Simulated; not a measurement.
# BrFe2O4, r2SCAN: a self-consistent calculation at fixed positions

Program: an electronic-structure code (development build), plane waves with its own PAW datasets. The cell is a known structure type with other elements put in, then strained and with its atoms displaced. It was generated, and needn't be a real material.

## Input

Lengths are in Å, energies in eV and positions fractional. Keys for the starting density, mixing and convergence are left out.

```yaml
crystal:
  lattice:
    - [3.435517, -0.044186, 0.08636]
    - [-1.756024, 3.067686, -0.085086]
    - [0.237022, -2.148905, 9.029425]
  atoms:
    - { symbol: Br, position: [0.99282, 0.992707, 0.008443] }
    - { symbol: Fe, position: [0.234834, 0.428563, 0.657504] }
    - { symbol: Fe, position: [0.746537, 0.592568, 0.368103] }
    - { symbol: O, position: [0.147422, 0.192717, 0.3915] }
    - { symbol: O, position: [0.830406, 0.71841, 0.609321] }
    - { symbol: O, position: [0.282065, 0.517005, 0.876402] }
    - { symbol: O, position: [0.690049, 0.358145, 0.121761] }
kpoints:
  mp_grid: { grid: [6, 6, 2], shift: [0.5, 0.5, 0.5] }
magnetization:
  spin_polarized: false
scf:
  occupations: { method: fermi_dirac }
  lower_state_search: "off"
hamiltonian:
  pseudopotentials: { kind: paw }
  xc: r2scan
basis:
  ecutwfc: 500
```

## Result

- Free energy: -14026.9922 eV per cell, -2003.8560 eV per atom (its zero depends on the PAW datasets)
- Energy extrapolated to zero smearing: -14026.8467 eV per cell
- Valence electrons: 63
- k-points at the start of the run: 36
- Spin: not polarised

Electrons near each atom are the smooth valence density's integral over a sphere (radii in Å: Br 1.40, Fe 1.40, O 0.95). The spheres may overlap, only waves up to 11 Å⁻¹ are summed, and the values aren't ionic charges.

| Atom | Electrons |
|---|---|
| Br 1 | 5.86 |
| Fe 2 | 15.66 |
| Fe 3 | 15.89 |
| O 4 | 5.67 |
| O 5 | 5.61 |
| O 6 | 5.46 |
| O 7 | 5.44 |

Long-wave Fourier components of the smooth valence density, as its integral over the cell times exp(-iG·r), in electrons:

| h k l | d, Å | Re | Im |
|---|---|---|---|
| 0 0 1 | 8.991 | -13.1 | 1.25 |
| 0 0 2 | 4.495 | 0.34 | 0.61 |
| 0 1 -1 | 3.034 | 8.52 | 0.84 |
| 0 0 3 | 2.997 | 20.7 | -5.47 |
| 1 -1 0 | 2.984 | 19.0 | 0.16 |
| 1 -1 1 | 2.984 | -29.8 | 1.71 |
| 0 1 0 | 2.953 | -23.3 | -1.24 |
| 1 0 0 | 2.950 | 5.77 | 0.24 |
| 1 0 -1 | 2.873 | -21.8 | -2.74 |
| 0 1 -2 | 2.802 | 12.9 | 0.93 |
| 1 0 1 | 2.739 | 14.6 | -0.57 |
| 1 -1 -1 | 2.702 | 7.06 | 2.23 |
| 1 -1 2 | 2.700 | 8.04 | 1.97 |
| 0 1 1 | 2.622 | 8.65 | -7.33 |

This state isn't known to be the ground state.
